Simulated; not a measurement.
# Cr2Si2Cl8, a composed functional: a self-consistent calculation at fixed positions

Program: an electronic-structure code (development build), plane waves with its own PAW datasets. The cell is a known structure type with other elements put in, at an estimated volume. It was generated, and needn't be a real material.

## Input

Lengths are in Å, energies in eV and positions fractional. Keys for the starting density, mixing and convergence are left out.

```yaml
crystal:
  lattice:
    - [-4.2127625, 4.2127625, 3.81367987]
    - [4.2127625, -4.2127625, 3.81367987]
    - [4.2127625, 4.2127625, -3.81367987]
  atoms:
    - { symbol: Cr, position: [0.875, 0.125, 0.75] }
    - { symbol: Cr, position: [0.125, 0.875, 0.25] }
    - { symbol: Si, position: [0.375, 0.625, 0.75] }
    - { symbol: Si, position: [0.625, 0.375, 0.25] }
    - { symbol: Cl, position: [0.26119, 0.19533, 0.06586] }
    - { symbol: Cl, position: [0.19533, 0.62947, 0.93414] }
    - { symbol: Cl, position: [0.62947, 0.19533, 0.43414] }
    - { symbol: Cl, position: [0.19533, 0.26119, 0.56586] }
    - { symbol: Cl, position: [0.73881, 0.80467, 0.93414] }
    - { symbol: Cl, position: [0.80467, 0.73881, 0.43414] }
    - { symbol: Cl, position: [0.37053, 0.80467, 0.56586] }
    - { symbol: Cl, position: [0.80467, 0.37053, 0.06586] }
kpoints:
  mp_grid: { grid: [3, 3, 3], shift: [0.0, 0.0, 0.0] }
magnetization:
  spin_polarized: false
scf:
  occupations: { method: fermi_dirac, width: 0.0161 }
  lower_state_search: "off"
hamiltonian:
  pseudopotentials: { kind: paw }
  xc:
    exchange: { pbe: { weight: 1.0, kappa: 0.868, mu: 0.1202 } }
    correlation: lyp
basis:
  ecutwfc: 420
```

## Result

- Free energy: -16395.0171 eV per cell, -1366.2514 eV per atom (its zero depends on the PAW datasets)
- Energy extrapolated to zero smearing: -16394.9988 eV per cell
- Valence electrons: 92
- k-points at the start of the run: 6
- Spin: not polarised

Electrons near each atom are the smooth valence density's integral over a sphere (radii in Å: Cr 1.40, Si 1.40, Cl 1.28). The spheres may overlap, only waves up to 11 Å⁻¹ are summed, and the values aren't ionic charges.

| Atom | Electrons |
|---|---|
| Cr 1 | 12.86 |
| Cr 2 | 12.86 |
| Si 3 | 4.31 |
| Si 4 | 4.31 |
| Cl 5 | 6.31 |
| Cl 6 | 6.31 |
| Cl 7 | 6.31 |
| Cl 8 | 6.31 |
| Cl 9 | 6.31 |
| Cl 10 | 6.31 |
| Cl 11 | 6.31 |
| Cl 12 | 6.31 |

Long-wave Fourier components of the smooth valence density, as its integral over the cell times exp(-iG·r), in electrons:

| h k l | d, Å | Re | Im |
|---|---|---|---|
| 0 1 0 | 5.654 | 12.6 | 0.00 |
| 0 1 -1 | 5.654 | -12.6 | 0.00 |
| 1 0 0 | 5.654 | 12.6 | 0.00 |
| 1 0 -1 | 5.654 | 12.6 | 0.00 |
| 1 -1 1 | 4.213 | -32.4 | 0.00 |
| 1 -1 -1 | 4.213 | 32.4 | 0.00 |
| 0 1 1 | 3.378 | 2.65 | 0.00 |
| 0 1 -2 | 3.378 | -2.65 | 0.00 |
| 1 0 1 | 3.378 | -2.65 | 0.00 |
| 1 0 -2 | 3.378 | -2.65 | 0.00 |
| 1 -2 0 | 3.378 | -2.65 | 0.00 |
| 1 -2 1 | 3.378 | -2.65 | 0.00 |
| 2 -1 0 | 3.378 | -2.65 | 0.00 |
| 2 -1 -1 | 3.378 | 2.65 | 0.00 |

This state isn't known to be the ground state.
